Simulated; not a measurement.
# Cl2Ba2H2, PBE: a self-consistent calculation at fixed positions

Program: an electronic-structure code (development build), plane waves with its own PAW datasets. The cell is a slab in vacuum. It was generated, and needn't be a real material.

## Input

Lengths are in Å, energies in eV and positions fractional. Keys for the starting density, mixing and convergence are left out.

```yaml
crystal:
  lattice:
    - [4.490775, 0.0, 0.0]
    - [0.075073, -4.507256, 0.0]
    - [0.0, 0.0, 15.944837]
  atoms:
    - { symbol: Cl, position: [0.211953, 0.25585, 0.353186] }
    - { symbol: Cl, position: [0.769114, 0.775669, 0.211979] }
    - { symbol: Ba, position: [0.252412, 0.237349, 0.148464] }
    - { symbol: Ba, position: [0.738022, 0.749231, 0.414484] }
    - { symbol: H, position: [0.248922, 0.760785, 0.047379] }
    - { symbol: H, position: [0.782156, 0.253985, 0.0547] }
kpoints:
  mp_grid: { grid: [4, 4, 1], shift: [0.5, 0.0, 0.0] }
magnetization:
  spin_polarized: false
scf:
  occupations: { method: gaussian, width: 0.0116 }
  lower_state_search: "off"
hamiltonian:
  pseudopotentials: { kind: paw }
  xc: pbe
basis:
  ecutwfc: 420
```

## Result

- Free energy: -14094.8516 eV per cell, -2349.1419 eV per atom (its zero depends on the PAW datasets)
- Energy extrapolated to zero smearing: -14094.8508 eV per cell
- Valence electrons: 36
- k-points at the start of the run: 8
- Spin: not polarised

Electrons near each atom are the smooth valence density's integral over a sphere (radii in Å: Cl 1.28, Ba 1.40, H 0.66). The spheres may overlap, only waves up to 11 Å⁻¹ are summed, and the values aren't ionic charges.

| Atom | Electrons |
|---|---|
| Cl 1 | 6.20 |
| Cl 2 | 6.20 |
| Ba 3 | 7.32 |
| Ba 4 | 7.30 |
| H 5 | 0.54 |
| H 6 | 0.55 |

Long-wave Fourier components of the smooth valence density, as the integral over the cell of the density times exp(-iG·r), in electrons:

| h k l | d, Å | Re | Im |
|---|---|---|---|
| 0 0 1 | 15.945 | -2.84 | -25.2 |
| 0 0 2 | 7.972 | -4.29 | 1.41 |
| 0 0 3 | 5.315 | -3.18 | -8.25 |
| 0 1 0 | 4.507 | 1.14 | -0.08 |
| 1 0 0 | 4.490 | 1.58 | 0.07 |
| 0 1 1 | 4.337 | -0.18 | -4.75 |
| 0 1 -1 | 4.337 | 1.45 | -2.71 |
| 1 0 1 | 4.322 | -0.71 | -5.13 |
| 1 0 -1 | 4.322 | 0.50 | -2.41 |
| 0 0 4 | 3.986 | -7.94 | 6.96 |
| 0 1 2 | 3.924 | -3.34 | 0.05 |
| 0 1 -2 | 3.924 | 1.85 | 1.95 |
| 1 0 2 | 3.912 | -3.37 | 1.29 |
| 1 0 -2 | 3.912 | 1.74 | 0.37 |

This state isn't known to be the ground state.
